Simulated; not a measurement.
# K4Ag2Sb2, revPBE: a self-consistent calculation at fixed positions

Program: an electronic-structure code (development build), plane waves with its own PAW datasets. The cell is strained, with displaced atoms. It was generated, and needn't be a real material.

## Input

Lengths are in Å, energies in eV and positions fractional. Keys for the starting density, mixing and convergence are left out.

```yaml
crystal:
  lattice:
    - [5.240335, 4.0995, -0.00275]
    - [5.263538, -4.128721, 0.001971]
    - [0.000468, 0.003576, -6.233878]
  atoms:
    - { symbol: K, position: [0.668163, 0.961603, 0.751195] }
    - { symbol: K, position: [0.3141, 0.981714, 0.248475] }
    - { symbol: K, position: [0.000683, 0.706186, 0.249385] }
    - { symbol: K, position: [0.023222, 0.306234, 0.668899] }
    - { symbol: Ag, position: [0.511623, 0.511632, 0.031923] }
    - { symbol: Ag, position: [0.461738, 0.50739, 0.523292] }
    - { symbol: Sb, position: [0.243472, 0.749147, 0.741843] }
    - { symbol: Sb, position: [0.741331, 0.260397, 0.293369] }
kpoints:
  mp_grid: { grid: [3, 3, 3], shift: [0.5, 0.0, 0.0] }
magnetization:
  spin_polarized: false
scf:
  occupations: { method: gaussian, width: 0.0714 }
hamiltonian:
  pseudopotentials: { kind: paw }
  xc: revpbe
basis:
  ecutwfc: 420
```

## Result

- Free energy: -34339.2077 eV per cell, -4292.4010 eV per atom (its zero depends on the PAW datasets)
- Energy extrapolated to zero smearing: -34339.2077 eV per cell
- Valence electrons: 104
- k-points at the start of the run: 14
- Spin: not polarised

Electrons near each atom are the smooth valence density's integral over a sphere (radii in Å: K 1.40, Ag 1.40, Sb 1.40). The spheres may overlap, only waves up to 11 Å⁻¹ are summed, and the values aren't ionic charges.

| Atom | Electrons |
|---|---|
| K 1 | 7.84 |
| K 2 | 7.85 |
| K 3 | 7.85 |
| K 4 | 7.87 |
| Ag 5 | 18.09 |
| Ag 6 | 18.31 |
| Sb 7 | 13.36 |
| Sb 8 | 13.26 |

Long-wave Fourier components of the smooth valence density, as the integral over the cell of the density times exp(-iG·r), in electrons:

| h k l | d, Å | Re | Im |
|---|---|---|---|
| 0 1 0 | 6.495 | -25.2 | 4.97 |
| 1 0 0 | 6.460 | -25.7 | -4.38 |
| 0 0 1 | 6.234 | -7.90 | -1.39 |
| 1 1 0 | 5.252 | 45.4 | 0.20 |
| 0 1 -1 | 4.499 | 13.5 | 4.86 |
| 0 1 1 | 4.496 | -10.3 | 7.21 |
| 1 0 1 | 4.488 | 9.39 | 3.17 |
| 1 0 -1 | 4.484 | -16.0 | 2.27 |
| 1 -1 0 | 4.114 | -0.67 | 3.27 |
| 1 1 1 | 4.017 | -3.33 | -6.17 |
| 1 1 -1 | 4.016 | -0.93 | 1.59 |
| 1 -1 1 | 3.436 | -17.6 | -5.69 |
| 1 -1 -1 | 3.432 | 25.9 | -6.85 |
| 0 2 0 | 3.248 | 8.96 | 2.35 |

This state isn't known to be the ground state.
